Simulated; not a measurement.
# Ta4O8H4, r2SCAN: a self-consistent calculation at fixed positions

Program: an electronic-structure code (development build), plane waves with its own PAW datasets. The cell is a crystal's, with a point defect. It was generated, and needn't be a real material.

## Input

Lengths are in Å, energies in eV and positions fractional. Keys for the starting density, mixing and convergence are left out.

```yaml
crystal:
  lattice:
    - [5.521148, 0.020044, 0.040346]
    - [0.019942, 5.597715, 0.027941]
    - [-2.242307, 0.017306, 5.03289]
  atoms:
    - { symbol: Ta, position: [0.76454, 0.010255, 0.750682] }
    - { symbol: Ta, position: [0.230956, 0.502716, 0.738013] }
    - { symbol: Ta, position: [0.230961, 0.994653, 0.244097] }
    - { symbol: Ta, position: [0.769173, 0.493601, 0.265055] }
    - { symbol: O, position: [0.874396, 0.121935, 0.114156] }
    - { symbol: O, position: [0.12311, 0.621981, 0.371429] }
    - { symbol: O, position: [0.111179, 0.875211, 0.874466] }
    - { symbol: O, position: [0.873655, 0.378392, 0.622304] }
    - { symbol: O, position: [0.377158, 0.125413, 0.63294] }
    - { symbol: O, position: [0.622454, 0.621407, 0.867569] }
    - { symbol: O, position: [0.620892, 0.867582, 0.368306] }
    - { symbol: H, position: [0.369126, 0.373124, 0.133101] }
    - { symbol: H, position: [0.276185, 0.030782, 0.733886] }
    - { symbol: H, position: [0.71057, 0.533755, 0.778555] }
    - { symbol: H, position: [0.722314, 0.970482, 0.277158] }
    - { symbol: O, position: [0.287691, 0.463746, 0.236822] }
kpoints:
  mp_grid: { grid: [4, 3, 4], shift: [0.5, 0.5, 0.5] }
magnetization:
  spin_polarized: false
scf:
  occupations: { method: fermi_dirac }
  lower_state_search: "off"
hamiltonian:
  pseudopotentials: { kind: paw }
  xc: r2scan
basis:
  ecutwfc: 500
```

## Result

- Free energy: -44385.4457 eV per cell, -2774.0904 eV per atom (its zero depends on the PAW datasets)
- Energy extrapolated to zero smearing: -44385.3018 eV per cell
- Valence electrons: 104
- k-points at the start of the run: 24
- Spin: not polarised

Electrons near each atom are the smooth valence density's integral over a sphere (radii in Å: Ta 1.40, O 0.95, H 0.66). The spheres may overlap, only waves up to 11 Å⁻¹ are summed, and the values aren't ionic charges.

| Atom | Electrons |
|---|---|
| Ta 1 | 11.73 |
| Ta 2 | 11.53 |
| Ta 3 | 11.59 |
| Ta 4 | 11.58 |
| O 5 | 5.86 |
| O 6 | 5.86 |
| O 7 | 5.86 |
| O 8 | 5.87 |
| O 9 | 5.90 |
| O 10 | 5.98 |
| O 11 | 5.91 |
| H 12 | 1.08 |
| H 13 | 0.84 |
| H 14 | 1.10 |
| H 15 | 0.86 |
| O 16 | 5.84 |

Long-wave Fourier components of the smooth valence density, as its integral over the cell times exp(-iG·r), in electrons:

| h k l | d, Å | Re | Im |
|---|---|---|---|
| 0 1 0 | 5.597 | -1.69 | 1.69 |
| 1 0 0 | 5.059 | 6.12 | -0.99 |
| 0 0 1 | 5.049 | -3.66 | -1.10 |
| 1 0 -1 | 4.615 | 4.94 | 2.77 |
| 1 1 0 | 3.773 | 0.59 | 0.41 |
| 0 1 1 | 3.768 | 5.79 | 3.90 |
| 1 -1 0 | 3.734 | -2.63 | 3.66 |
| 0 1 -1 | 3.731 | 2.17 | -0.60 |
| 1 1 -1 | 3.562 | 27.8 | -2.18 |
| 1 -1 -1 | 3.560 | 22.2 | -0.79 |
| 1 0 1 | 3.020 | -0.27 | 0.30 |
| 0 2 0 | 2.799 | 29.6 | -2.12 |
| 2 0 -1 | 2.744 | 1.52 | -5.81 |
| 1 0 -2 | 2.739 | 1.02 | 6.23 |

This state isn't known to be the ground state.
